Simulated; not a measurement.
# LuZnCaZrO3, r2SCAN: a self-consistent calculation at fixed positions

Program: an electronic-structure code (development build), plane waves with its own PAW datasets. The cell is a stack of two films. It was generated, and needn't be a real material.

## Input

Lengths are in Å, energies in eV and positions fractional. Keys for the starting density, mixing and convergence are left out.

```yaml
crystal:
  lattice:
    - [4.462936, -0.05116, -0.06078]
    - [-0.042873, 3.737147, 0.005706]
    - [-0.091526, 0.010253, 6.722492]
  atoms:
    - { symbol: Lu, position: [0.406617, 0.778643, 0.198715] }
    - { symbol: Zn, position: [0.924249, 0.242392, 0.194442] }
    - { symbol: Ca, position: [0.939642, 0.81904, 0.537464] }
    - { symbol: Zr, position: [0.426251, 0.272203, 0.802765] }
    - { symbol: O, position: [0.432507, 0.271235, 0.512598] }
    - { symbol: O, position: [0.9226, 0.316347, 0.80773] }
    - { symbol: O, position: [0.421864, 0.766803, 0.817535] }
kpoints:
  mp_grid: { grid: [4, 5, 3], shift: [0.0, 0.0, 0.0] }
magnetization:
  spin_polarized: false
scf:
  occupations: { method: fermi_dirac }
  lower_state_search: "off"
hamiltonian:
  pseudopotentials: { kind: paw }
  xc: r2scan
basis:
  ecutwfc: 500
```

## Result

- Free energy: -25797.2045 eV per cell, -3685.3149 eV per atom (its zero depends on the PAW datasets)
- Energy extrapolated to zero smearing: -25797.1731 eV per cell
- Valence electrons: 77
- k-points at the start of the run: 31
- Spin: not polarised

Electrons near each atom are the smooth valence density's integral over a sphere (radii in Å: Lu 1.40, Zn 1.40, Ca 1.40, Zr 1.40, O 0.95). The spheres may overlap, only waves up to 11 Å⁻¹ are summed, and the values aren't ionic charges.

| Atom | Electrons |
|---|---|
| Lu 1 | 22.82 |
| Zn 2 | 11.34 |
| Ca 3 | 8.43 |
| Zr 4 | 10.95 |
| O 5 | 5.68 |
| O 6 | 5.66 |
| O 7 | 5.96 |

Long-wave Fourier components of the smooth valence density, as its integral over the cell times exp(-iG·r), in electrons:

| h k l | d, Å | Re | Im |
|---|---|---|---|
| 0 0 1 | 6.721 | 4.74 | -9.47 |
| 1 0 0 | 4.461 | -13.6 | -9.93 |
| 1 0 -1 | 3.764 | -2.61 | -5.69 |
| 0 1 0 | 3.736 | 3.41 | 3.32 |
| 1 0 1 | 3.671 | -9.26 | -1.06 |
| 0 0 2 | 3.360 | -23.7 | -9.48 |
| 0 1 1 | 3.269 | 11.9 | -4.79 |
| 0 1 -1 | 3.262 | -14.7 | 5.49 |
| 1 -1 0 | 2.897 | -11.4 | 13.7 |
| 1 1 0 | 2.833 | 9.76 | -15.7 |
| 1 0 -2 | 2.720 | 9.92 | 7.00 |
| 1 -1 -1 | 2.680 | -28.6 | 1.90 |
| 1 0 2 | 2.650 | 7.87 | 4.90 |
| 1 -1 1 | 2.642 | 5.46 | 25.7 |

This state isn't known to be the ground state.
